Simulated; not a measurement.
# V2Rh6, PBE: a self-consistent calculation at fixed positions

Program: an electronic-structure code (development build), plane waves with its own PAW datasets. The cell is a known structure type with other elements put in, then strained and with its atoms displaced. It was generated, and needn't be a real material.

## Input

Lengths are in Å, energies in eV and positions fractional. Keys for the starting density, mixing and convergence are left out.

```yaml
crystal:
  lattice:
    - [5.41757, 0.011325, 0.052308]
    - [-2.698978, 4.594136, -0.052977]
    - [0.041728, -0.024707, 4.279532]
  atoms:
    - { symbol: V, position: [0.332223, 0.667542, 0.230924] }
    - { symbol: V, position: [0.683519, 0.34648, 0.755233] }
    - { symbol: Rh, position: [0.822059, 0.651744, 0.253449] }
    - { symbol: Rh, position: [0.170486, 0.837658, 0.749217] }
    - { symbol: Rh, position: [0.335642, 0.177215, 0.239732] }
    - { symbol: Rh, position: [0.167702, 0.336522, 0.753807] }
    - { symbol: Rh, position: [0.845146, 0.177977, 0.261384] }
    - { symbol: Rh, position: [0.681726, 0.843276, 0.745049] }
kpoints:
  mp_grid: { grid: [4, 4, 4], shift: [0.5, 0.5, 0.5] }
magnetization:
  spin_polarized: false
scf:
  occupations: { method: fermi_dirac }
  lower_state_search: "off"
hamiltonian:
  pseudopotentials: { kind: paw }
  xc: pbe
basis:
  ecutwfc: 420
```

## Result

- Free energy: -44245.0933 eV per cell, -5530.6367 eV per atom (its zero depends on the PAW datasets)
- Energy extrapolated to zero smearing: -44244.9980 eV per cell
- Valence electrons: 128
- k-points at the start of the run: 32
- Spin: not polarised

Electrons near each atom are the smooth valence density's integral over a sphere (radii in Å: V 1.40, Rh 1.40). The spheres may overlap, only waves up to 11 Å⁻¹ are summed, and the values aren't ionic charges.

| Atom | Electrons |
|---|---|
| V 1 | 12.46 |
| V 2 | 12.51 |
| Rh 3 | 16.60 |
| Rh 4 | 16.54 |
| Rh 5 | 16.56 |
| Rh 6 | 16.61 |
| Rh 7 | 16.60 |
| Rh 8 | 16.56 |

Long-wave Fourier components of the smooth valence density, as the integral over the cell of the density times exp(-iG·r), in electrons:

| h k l | d, Å | Re | Im |
|---|---|---|---|
| 1 0 0 | 4.677 | 4.97 | 0.88 |
| 1 -1 0 | 4.659 | 3.57 | 0.14 |
| 0 1 0 | 4.599 | 0.61 | -1.60 |
| 0 0 1 | 4.279 | 1.02 | 0.13 |
| 1 -1 1 | 3.187 | -4.33 | -0.67 |
| 1 0 1 | 3.174 | 2.38 | -1.13 |
| 0 1 -1 | 3.151 | 4.70 | -2.26 |
| 1 0 -1 | 3.140 | -4.93 | -4.14 |
| 1 -1 -1 | 3.116 | 4.19 | -0.23 |
| 0 1 1 | 3.115 | -6.46 | 2.20 |
| 2 -1 0 | 2.708 | -4.05 | 1.51 |
| 1 1 0 | 2.674 | -3.98 | -2.34 |
| 1 -2 0 | 2.663 | -3.99 | 1.85 |
| 2 0 0 | 2.338 | -34.0 | 1.94 |

This state isn't known to be the ground state.
